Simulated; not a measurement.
# Ba2Ir2O6Mg2Pt2As2, PBE: a self-consistent calculation at fixed positions

Program: an electronic-structure code (development build), plane waves with its own PAW datasets. The cell is a stack of two films. It was generated, and needn't be a real material.

## Input

Lengths are in Å, energies in eV and positions fractional. Keys for the starting density, mixing and convergence are left out.

```yaml
crystal:
  lattice:
    - [4.101097, -0.074746, -0.002989]
    - [-0.113361, 6.387752, -0.045096]
    - [-0.007837, -0.077971, 10.873826]
  atoms:
    - { symbol: Ba, position: [0.192199, 0.613138, 0.059949] }
    - { symbol: Ba, position: [0.19424, 0.121669, 0.288514] }
    - { symbol: Ir, position: [0.676422, 0.105755, 0.061749] }
    - { symbol: Ir, position: [0.687153, 0.61145, 0.294648] }
    - { symbol: O, position: [0.206737, 0.118136, 0.0588] }
    - { symbol: O, position: [0.214681, 0.6137, 0.291332] }
    - { symbol: O, position: [0.67048, 0.872806, 0.175843] }
    - { symbol: O, position: [0.707968, 0.370787, 0.403314] }
    - { symbol: O, position: [0.697627, 0.343428, 0.176133] }
    - { symbol: O, position: [0.692604, 0.869348, 0.418301] }
    - { symbol: Mg, position: [0.364729, 0.209875, 0.841484] }
    - { symbol: Mg, position: [0.860559, 0.225024, 0.626762] }
    - { symbol: Pt, position: [0.369941, 0.865365, 0.610574] }
    - { symbol: Pt, position: [0.870528, 0.570748, 0.843307] }
    - { symbol: As, position: [0.377208, 0.438003, 0.61354] }
    - { symbol: As, position: [0.856424, 0.99887, 0.840295] }
kpoints:
  mp_grid: { grid: [5, 3, 2], shift: [0.5, 0.0, 0.5] }
magnetization:
  spin_polarized: false
scf:
  occupations: { method: fermi_dirac }
  lower_state_search: "off"
hamiltonian:
  pseudopotentials: { kind: paw }
  xc: pbe
basis:
  ecutwfc: 420
```

## Result

- Free energy: -77774.4525 eV per cell, -4860.9033 eV per atom (its zero depends on the PAW datasets)
- Energy extrapolated to zero smearing: -77774.2274 eV per cell
- Valence electrons: 176
- k-points at the start of the run: 15
- Spin: not polarised

Electrons near each atom are the smooth valence density's integral over a sphere (radii in Å: Ba 1.40, Ir 1.40, O 0.95, Mg 1.40, Pt 1.40, As 1.40). The spheres may overlap, only waves up to 11 Å⁻¹ are summed, and the values aren't ionic charges.

| Atom | Electrons |
|---|---|
| Ba 1 | 7.50 |
| Ba 2 | 7.41 |
| Ir 3 | 16.31 |
| Ir 4 | 16.10 |
| O 5 | 5.69 |
| O 6 | 5.65 |
| O 7 | 5.67 |
| O 8 | 5.54 |
| O 9 | 5.68 |
| O 10 | 5.43 |
| Mg 11 | 9.14 |
| Mg 12 | 9.07 |
| Pt 13 | 16.56 |
| Pt 14 | 16.82 |
| As 15 | 13.87 |
| As 16 | 14.08 |

Long-wave Fourier components of the smooth valence density, as its integral over the cell times exp(-iG·r), in electrons:

| h k l | d, Å | Re | Im |
|---|---|---|---|
| 0 0 1 | 10.873 | 7.64 | 3.66 |
| 0 1 0 | 6.384 | 1.54 | -4.35 |
| 0 1 -1 | 5.540 | 5.99 | -16.4 |
| 0 1 1 | 5.471 | 20.4 | -3.91 |
| 0 0 2 | 5.436 | -16.0 | -6.45 |
| 0 1 -2 | 4.169 | 24.3 | 2.20 |
| 0 1 2 | 4.110 | 3.38 | -19.2 |
| 1 0 0 | 4.099 | -12.5 | 22.8 |
| 1 0 -1 | 3.838 | 3.53 | 3.20 |
| 1 0 1 | 3.833 | 26.3 | 21.9 |
| 0 0 3 | 3.624 | 1.90 | 18.1 |
| 1 -1 0 | 3.507 | -1.75 | 1.79 |
| 1 1 0 | 3.394 | -1.00 | 1.73 |
| 1 -1 1 | 3.344 | -3.86 | -9.68 |

This state isn't known to be the ground state.
